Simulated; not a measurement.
# Ti5C4Al2, PBE: a self-consistent calculation at fixed positions

Program: an electronic-structure code (development build), plane waves with its own PAW datasets. The cell is a crystal's, with a point defect. It was generated, and needn't be a real material.

## Input

Lengths are in Å, energies in eV and positions fractional. Keys for the starting density, mixing and convergence are left out.

```yaml
crystal:
  lattice:
    - [1.544534, 2.692639, -0.005971]
    - [-1.549257, 2.695366, -0.01078]
    - [0.029321, -0.058967, 18.867179]
  atoms:
    - { symbol: Ti, position: [0.968526, 0.032723, 0.000367] }
    - { symbol: Ti, position: [0.025676, 0.9767, 0.496074] }
    - { symbol: C, position: [0.372426, 0.340988, 0.571326] }
    - { symbol: C, position: [0.690126, 0.6027, 0.068717] }
    - { symbol: C, position: [0.35961, 0.286036, 0.931362] }
    - { symbol: C, position: [0.659006, 0.685692, 0.426727] }
    - { symbol: Ti, position: [0.345317, 0.379298, 0.127447] }
    - { symbol: Ti, position: [0.593189, 0.693427, 0.628606] }
    - { symbol: Ti, position: [0.338416, 0.332654, 0.367257] }
    - { symbol: Al, position: [0.959932, 0.019073, 0.24657] }
    - { symbol: Al, position: [0.023775, 0.97959, 0.747781] }
kpoints:
  mp_grid: { grid: [7, 7, 1], shift: [0.5, 0.0, 0.0] }
magnetization:
  spin_polarized: false
scf:
  occupations: { method: fermi_dirac }
  lower_state_search: "off"
hamiltonian:
  pseudopotentials: { kind: paw }
  xc: pbe
basis:
  ecutwfc: 420
```

## Result

- Free energy: -14579.1152 eV per cell, -1325.3741 eV per atom (its zero depends on the PAW datasets)
- Energy extrapolated to zero smearing: -14579.0109 eV per cell
- Valence electrons: 82
- k-points at the start of the run: 25
- Spin: not polarised

Electrons near each atom are the smooth valence density's integral over a sphere (radii in Å: Ti 1.40, C 1.06, Al 1.40). The spheres may overlap, only waves up to 11 Å⁻¹ are summed, and the values aren't ionic charges.

| Atom | Electrons |
|---|---|
| Ti 1 | 11.41 |
| Ti 2 | 11.25 |
| C 3 | 3.94 |
| C 4 | 4.00 |
| C 5 | 3.36 |
| C 6 | 3.93 |
| Ti 7 | 11.35 |
| Ti 8 | 11.39 |
| Ti 9 | 11.22 |
| Al 10 | 2.07 |
| Al 11 | 1.82 |

Long-wave Fourier components of the smooth valence density, as its integral over the cell times exp(-iG·r), in electrons:

| h k l | d, Å | Re | Im |
|---|---|---|---|
| 0 0 1 | 18.867 | -7.77 | -9.06 |
| 0 0 2 | 9.433 | 25.1 | -10.9 |
| 0 0 3 | 6.289 | 9.02 | -7.24 |
| 0 0 4 | 4.717 | -9.04 | 0.67 |
| 0 0 5 | 3.773 | 4.71 | 5.92 |
| 0 0 6 | 3.144 | 8.80 | 8.24 |
| 0 0 7 | 2.695 | -5.71 | 1.97 |
| 1 1 0 | 2.694 | 4.70 | 5.57 |
| 0 1 0 | 2.685 | -0.99 | -4.97 |
| 1 0 0 | 2.681 | -3.93 | -6.35 |
| 1 1 -1 | 2.669 | -8.18 | 2.61 |
| 1 1 1 | 2.665 | 12.8 | 6.08 |
| 0 1 -1 | 2.660 | 9.21 | -11.0 |
| 0 1 1 | 2.656 | -8.83 | -2.35 |

This state isn't known to be the ground state.
